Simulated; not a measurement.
# Cl8Ru2, PBE +U: a self-consistent calculation at fixed positions

Program: an electronic-structure code (development build), plane waves with its own PAW datasets. The cell is a known structure type with other elements put in, at an estimated volume. It was generated, and needn't be a real material.

## Input

Lengths are in Å, energies in eV and positions fractional. Keys for the starting density, mixing and convergence are left out.

```yaml
crystal:
  lattice:
    - [0.0, 6.751568, 0.0]
    - [3.880652, -3.375784, 4.377209]
    - [4.174127, 3.375784, -4.377209]
  atoms:
    - { symbol: Cl, position: [0.66734, 0.19182, 0.85714] }
    - { symbol: Cl, position: [0.33266, 0.80818, 0.14286] }
    - { symbol: Cl, position: [0.26673, 0.7441, 0.69806] }
    - { symbol: Cl, position: [0.22069, 0.2559, 0.30194] }
    - { symbol: Cl, position: [0.73327, 0.2559, 0.30194] }
    - { symbol: Cl, position: [0.77931, 0.7441, 0.69806] }
    - { symbol: Cl, position: [0.2132, 0.24133, 0.81493] }
    - { symbol: Cl, position: [0.7868, 0.75867, 0.18507] }
    - { symbol: Ru, position: [0.22198, 0.0, 0.0] }
    - { symbol: Ru, position: [0.77802, 0.0, 0.0] }
kpoints:
  mp_grid: { grid: [4, 3, 3], shift: [0.5, 0.0, 0.5] }
magnetization:
  spin_polarized: false
scf:
  occupations: { method: fermi_dirac }
  lower_state_search: "off"
hamiltonian:
  pseudopotentials: { kind: paw }
  xc: pbe
  hubbard:
    projectors: all-electron-ortho-atomic
    sites: [{ species: Ru, l: d, u_eff: 0.69 }]
basis:
  ecutwfc: 420
```

## Result

- Free energy: -20396.1188 eV per cell, -2039.6119 eV per atom (its zero depends on the PAW datasets)
- Energy extrapolated to zero smearing: -20395.9283 eV per cell
- Valence electrons: 88
- k-points at the start of the run: 18
- Spin: not polarised

Electrons near each atom are the smooth valence density's integral over a sphere (radii in Å: Cl 1.28, Ru 1.40). The spheres may overlap, only waves up to 11 Å⁻¹ are summed, and the values aren't ionic charges.

| Atom | Electrons |
|---|---|
| Cl 1 | 6.22 |
| Cl 2 | 6.22 |
| Cl 3 | 6.17 |
| Cl 4 | 6.17 |
| Cl 5 | 6.17 |
| Cl 6 | 6.17 |
| Cl 7 | 6.19 |
| Cl 8 | 6.19 |
| Ru 9 | 15.21 |
| Ru 10 | 15.21 |

Eigenvalues of the Hubbard occupation matrices (for one spin):

- Ru 9 4d: 0.46 0.50 0.81 0.81 0.83
- Ru 10 4d: 0.46 0.50 0.81 0.81 0.83

Long-wave Fourier components of the smooth valence density, as the integral over the cell of the density times exp(-iG·r), in electrons:

| h k l | d, Å | Re | Im |
|---|---|---|---|
| 0 0 1 | 6.027 | 31.9 | 0.00 |
| 0 1 0 | 5.829 | 31.2 | 0.00 |
| 1 0 0 | 5.346 | 2.58 | 0.00 |
| 1 -1 1 | 5.346 | 2.58 | 0.00 |
| 1 0 1 | 5.173 | 4.36 | 0.00 |
| 1 -1 0 | 5.173 | 4.36 | 0.00 |
| 0 1 -1 | 4.377 | 29.7 | 0.00 |
| 0 1 1 | 4.025 | 23.0 | 0.00 |
| 1 0 -1 | 3.378 | -0.07 | 0.00 |
| 1 -1 2 | 3.378 | -0.07 | 0.00 |
| 2 -1 1 | 3.376 | -19.5 | 0.00 |
| 1 1 0 | 3.307 | 1.12 | 0.00 |
| 1 -2 1 | 3.307 | 1.12 | 0.00 |
| 1 0 2 | 3.248 | 1.64 | 0.00 |

This state isn't known to be the ground state.
